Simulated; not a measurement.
# SrTe6Be, PBEsol: a self-consistent calculation at fixed positions

Program: an electronic-structure code (development build), plane waves with its own PAW datasets. The cell is a known structure type with other elements put in, then strained and with its atoms displaced. It was generated, and needn't be a real material.

## Input

Lengths are in Å, energies in eV and positions fractional. Keys for the starting density, mixing and convergence are left out.

```yaml
crystal:
  lattice:
    - [4.723077, 2.725711, 2.992541]
    - [-4.731282, 2.716033, 3.013971]
    - [-0.012483, -5.316593, 2.890988]
  atoms:
    - { symbol: Sr, position: [0.476603, 0.461567, 0.476074] }
    - { symbol: Te, position: [0.259915, 0.892288, 0.292667] }
    - { symbol: Te, position: [0.230952, 0.251719, 0.905339] }
    - { symbol: Te, position: [0.866689, 0.287262, 0.233015] }
    - { symbol: Te, position: [0.757321, 0.120851, 0.729909] }
    - { symbol: Te, position: [0.094409, 0.769351, 0.747265] }
    - { symbol: Te, position: [0.744081, 0.765795, 0.153089] }
    - { symbol: Be, position: [0.965908, 0.960558, 0.989707] }
kpoints:
  mp_grid: { grid: [3, 3, 3], shift: [0.5, 0.0, 0.0] }
magnetization:
  spin_polarized: false
scf:
  occupations: { method: fermi_dirac }
  lower_state_search: "off"
hamiltonian:
  pseudopotentials: { kind: paw }
  xc: pbesol
basis:
  ecutwfc: 420
```

## Result

- Free energy: -44991.2203 eV per cell, -5623.9025 eV per atom (its zero depends on the PAW datasets)
- Energy extrapolated to zero smearing: -44991.1377 eV per cell
- Valence electrons: 108
- k-points at the start of the run: 14
- Spin: not polarised

Electrons near each atom are the smooth valence density's integral over a sphere (radii in Å: Sr 1.40, Te 1.40, Be 1.31). The spheres may overlap, only waves up to 11 Å⁻¹ are summed, and the values aren't ionic charges.

| Atom | Electrons |
|---|---|
| Sr 1 | 8.01 |
| Te 2 | 14.05 |
| Te 3 | 14.09 |
| Te 4 | 14.06 |
| Te 5 | 14.11 |
| Te 6 | 14.19 |
| Te 7 | 14.15 |
| Be 8 | 2.93 |

Long-wave Fourier components of the smooth valence density, as its integral over the cell times exp(-iG·r), in electrons:

| h k l | d, Å | Re | Im |
|---|---|---|---|
| 0 1 0 | 6.061 | 14.2 | -2.12 |
| 1 0 0 | 6.042 | 15.2 | 1.77 |
| 0 0 1 | 5.881 | 8.77 | -4.21 |
| 1 -1 0 | 4.727 | -0.48 | -2.37 |
| 1 0 -1 | 4.665 | 0.78 | -4.71 |
| 0 1 -1 | 4.656 | -4.31 | -7.71 |
| 1 1 0 | 3.938 | 12.5 | 0.06 |
| 0 1 1 | 3.888 | 11.2 | 0.12 |
| 1 0 1 | 3.873 | 16.4 | 5.97 |
| 1 1 -1 | 3.700 | 10.2 | -6.87 |
| 1 -1 -1 | 3.693 | 13.2 | 3.42 |
| 1 -1 1 | 3.676 | 11.8 | 5.34 |
| 0 2 0 | 3.030 | -29.3 | 10.9 |
| 2 0 0 | 3.021 | -29.9 | 1.34 |

This state isn't known to be the ground state.
